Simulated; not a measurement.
# Cl2Ba2H2, r2SCAN: a self-consistent calculation at fixed positions

Program: an electronic-structure code (development build), plane waves with its own PAW datasets. The cell is a crystal's, with a point defect. It was generated, and needn't be a real material.

## Input

Lengths are in Å, energies in eV and positions fractional. Keys for the starting density, mixing and convergence are left out.

```yaml
crystal:
  lattice:
    - [4.45662, 0.021216, 0.018234]
    - [0.021216, 4.474, 0.02026]
    - [0.029792, 0.033102, 7.315237]
  atoms:
    - { symbol: Cl, position: [0.005452, 0.499703, 0.201284] }
    - { symbol: Ba, position: [0.472202, 0.996235, 0.762977] }
    - { symbol: H, position: [0.977362, 0.008157, 0.001502] }
    - { symbol: H, position: [0.52108, 0.489633, 0.971719] }
    - { symbol: Cl, position: [0.052866, 0.513983, 0.655154] }
    - { symbol: Ba, position: [0.517292, 0.005837, 0.378215] }
kpoints:
  mp_grid: { grid: [4, 4, 3], shift: [0.0, 0.5, 0.5] }
magnetization:
  spin_polarized: false
scf:
  occupations: { method: fermi_dirac }
  lower_state_search: "off"
hamiltonian:
  pseudopotentials: { kind: paw }
  xc: r2scan
basis:
  ecutwfc: 500
```

## Result

- Free energy: -14132.4737 eV per cell, -2355.4123 eV per atom (its zero depends on the PAW datasets)
- Energy extrapolated to zero smearing: -14132.4686 eV per cell
- Valence electrons: 36
- k-points at the start of the run: 24
- Spin: not polarised

Electrons near each atom are the smooth valence density's integral over a sphere (radii in Å: Cl 1.28, Ba 1.40, H 0.66). The spheres may overlap, only waves up to 11 Å⁻¹ are summed, and the values aren't ionic charges.

| Atom | Electrons |
|---|---|
| Cl 1 | 6.16 |
| Ba 2 | 7.44 |
| H 3 | 0.57 |
| H 4 | 0.58 |
| Cl 5 | 6.23 |
| Ba 6 | 7.34 |

Long-wave Fourier components of the smooth valence density, as the integral over the cell of the density times exp(-iG·r), in electrons:

| h k l | d, Å | Re | Im |
|---|---|---|---|
| 0 0 1 | 7.315 | -4.42 | 1.86 |
| 0 1 0 | 4.474 | 0.96 | 0.27 |
| 1 0 0 | 4.456 | -1.14 | -2.03 |
| 0 1 1 | 3.832 | -2.52 | 1.87 |
| 1 0 1 | 3.820 | 4.37 | -1.93 |
| 0 1 -1 | 3.801 | -1.34 | -2.28 |
| 1 0 -1 | 3.792 | -0.24 | 3.24 |
| 0 0 2 | 3.657 | -7.91 | -0.95 |
| 1 1 0 | 3.172 | -13.1 | 1.55 |
| 1 -1 0 | 3.142 | -13.2 | 0.78 |
| 1 1 1 | 2.923 | 4.45 | -1.25 |
| 1 1 -1 | 2.897 | 4.57 | -0.95 |
| 1 -1 -1 | 2.888 | 4.46 | -0.31 |
| 1 -1 1 | 2.887 | 4.66 | -0.93 |

This state isn't known to be the ground state.
